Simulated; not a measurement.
# Pr4Ni4Ge4, r2SCAN: a self-consistent calculation at fixed positions

Program: an electronic-structure code (development build), plane waves with its own PAW datasets. The cell is a slab in vacuum. It was generated, and needn't be a real material.

## Input

Lengths are in Å, energies in eV and positions fractional. Keys for the starting density, mixing and convergence are left out.

```yaml
crystal:
  lattice:
    - [4.310051, 0.0, 0.0]
    - [-0.259482, -10.630336, 0.0]
    - [0.0, 0.0, 12.746949]
  atoms:
    - { symbol: Pr, position: [0.230933, 0.610401, 0.064119] }
    - { symbol: Pr, position: [0.759076, 0.100273, 0.083889] }
    - { symbol: Pr, position: [0.286569, 0.493623, 0.311893] }
    - { symbol: Pr, position: [0.746647, 0.969171, 0.326958] }
    - { symbol: Ni, position: [0.252694, 0.897083, 0.169679] }
    - { symbol: Ni, position: [0.754509, 0.277787, 0.300641] }
    - { symbol: Ni, position: [0.252854, 0.322199, 0.121634] }
    - { symbol: Ni, position: [0.766805, 0.686673, 0.245689] }
    - { symbol: Ge, position: [0.26219, 0.134589, 0.2361] }
    - { symbol: Ge, position: [0.761035, 0.825159, 0.061447] }
    - { symbol: Ge, position: [0.24189, 0.779982, 0.333157] }
    - { symbol: Ge, position: [0.736078, 0.44621, 0.141938] }
kpoints:
  mp_grid: { grid: [4, 2, 1], shift: [0.0, 0.5, 0.0] }
magnetization:
  spin_polarized: false
scf:
  occupations: { method: gaussian, width: 0.1033 }
  lower_state_search: standard
hamiltonian:
  pseudopotentials: { kind: paw }
  xc: r2scan
basis:
  ecutwfc: 500
```

## Result

- Free energy: -68381.7812 eV per cell, -5698.4818 eV per atom (its zero depends on the PAW datasets)
- Energy extrapolated to zero smearing: -68381.6034 eV per cell
- Valence electrons: 180
- k-points at the start of the run: 4
- Spin: not polarised

Electrons near each atom are the smooth valence density's integral over a sphere (radii in Å: Pr 1.40, Ni 1.38, Ge 1.40). The spheres may overlap, only waves up to 11 Å⁻¹ are summed, and the values aren't ionic charges.

| Atom | Electrons |
|---|---|
| Pr 1 | 10.39 |
| Pr 2 | 10.41 |
| Pr 3 | 10.40 |
| Pr 4 | 10.42 |
| Ni 5 | 17.53 |
| Ni 6 | 17.26 |
| Ni 7 | 17.52 |
| Ni 8 | 17.40 |
| Ge 9 | 13.07 |
| Ge 10 | 12.86 |
| Ge 11 | 13.00 |
| Ge 12 | 13.05 |

Long-wave Fourier components of the smooth valence density, as the integral over the cell of the density times exp(-iG·r), in electrons:

| h k l | d, Å | Re | Im |
|---|---|---|---|
| 0 0 1 | 12.747 | 43.5 | -137 |
| 0 1 0 | 10.630 | 1.63 | 6.90 |
| 0 1 1 | 8.164 | -0.23 | -0.81 |
| 0 1 -1 | 8.164 | -3.27 | 1.75 |
| 0 0 2 | 6.373 | -52.4 | -35.5 |
| 0 1 2 | 5.466 | -7.39 | 6.95 |
| 0 1 -2 | 5.466 | 4.94 | 2.05 |
| 0 2 0 | 5.315 | -20.3 | 18.7 |
| 0 2 1 | 4.906 | 14.3 | 25.1 |
| 0 2 -1 | 4.906 | -12.0 | -9.23 |
| 1 0 0 | 4.309 | 0.43 | 0.20 |
| 0 0 3 | 4.249 | 7.03 | -2.60 |
| 0 2 2 | 4.082 | 24.9 | -4.46 |
| 0 2 -2 | 4.082 | -1.62 | 9.36 |

This state isn't known to be the ground state. Spin polarisation was switched off, and a magnetic state may lie much lower.
